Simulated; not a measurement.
# Eu2Cl2O4H4, LDA: a self-consistent calculation at fixed positions

Program: an electronic-structure code (development build), plane waves with its own PAW datasets. The cell is strained, with displaced atoms. It was generated, and needn't be a real material.

## Input

Lengths are in Å, energies in eV and positions fractional. Keys for the starting density, mixing and convergence are left out.

```yaml
crystal:
  lattice:
    - [6.310848, 0.004382, -0.002518]
    - [0.00269, 3.869228, 0.000614]
    - [-2.592783, -0.000786, 6.386852]
  atoms:
    - { symbol: Eu, position: [0.291835, 0.267213, 0.123664] }
    - { symbol: Eu, position: [0.696043, 0.758252, 0.858525] }
    - { symbol: Cl, position: [0.243591, 0.767567, 0.425295] }
    - { symbol: Cl, position: [0.765782, 0.248898, 0.544979] }
    - { symbol: O, position: [0.100616, 0.753769, 0.921106] }
    - { symbol: O, position: [0.90226, 0.238692, 0.07944] }
    - { symbol: O, position: [0.578763, 0.756816, 0.157488] }
    - { symbol: O, position: [0.434288, 0.261965, 0.834349] }
    - { symbol: H, position: [0.04636, 0.752191, 0.749649] }
    - { symbol: H, position: [0.93349, 0.270096, 0.229667] }
    - { symbol: H, position: [0.681091, 0.789616, 0.302479] }
    - { symbol: H, position: [0.311833, 0.246416, 0.691212] }
kpoints:
  mp_grid: { grid: [3, 5, 3], shift: [0.5, 0.5, 0.5] }
magnetization:
  spin_polarized: false
scf:
  occupations: { method: fermi_dirac }
  lower_state_search: "off"
hamiltonian:
  pseudopotentials: { kind: paw }
  xc: lda
basis:
  ecutwfc: 420
```

## Result

- Free energy: -21503.4184 eV per cell, -1791.9515 eV per atom (its zero depends on the PAW datasets)
- Energy extrapolated to zero smearing: -21502.5233 eV per cell
- Valence electrons: 76
- k-points at the start of the run: 23
- Spin: not polarised

Electrons near each atom are the smooth valence density's integral over a sphere (radii in Å: Eu 1.40, Cl 1.28, O 0.95, H 0.66). The spheres may overlap, only waves up to 11 Å⁻¹ are summed, and the values aren't ionic charges.

| Atom | Electrons |
|---|---|
| Eu 1 | 14.61 |
| Eu 2 | 14.59 |
| Cl 3 | 6.18 |
| Cl 4 | 6.17 |
| O 5 | 5.71 |
| O 6 | 5.80 |
| O 7 | 5.77 |
| O 8 | 5.76 |
| H 9 | 0.75 |
| H 10 | 0.99 |
| H 11 | 1.03 |
| H 12 | 0.96 |

Long-wave Fourier components of the smooth valence density, as its integral over the cell times exp(-iG·r), in electrons:

| h k l | d, Å | Re | Im |
|---|---|---|---|
| 0 0 1 | 6.386 | 23.8 | 0.13 |
| 1 0 0 | 5.846 | -7.67 | 0.09 |
| 1 0 -1 | 5.455 | 11.1 | -0.07 |
| 0 1 0 | 3.869 | 0.32 | 0.03 |
| 1 0 1 | 3.677 | -13.4 | -2.13 |
| 1 0 -2 | 3.390 | 15.0 | -0.36 |
| 0 1 1 | 3.310 | -9.40 | 0.02 |
| 0 1 -1 | 3.309 | 8.20 | -0.72 |
| 1 1 0 | 3.229 | -10.3 | 0.73 |
| 1 -1 0 | 3.224 | 11.4 | 2.47 |
| 0 0 2 | 3.193 | 2.69 | 0.39 |
| 1 1 -1 | 3.157 | -9.10 | 2.28 |
| 1 -1 -1 | 3.154 | 9.35 | 0.68 |
| 2 0 -1 | 3.143 | -4.21 | -2.45 |

This state isn't known to be the ground state.
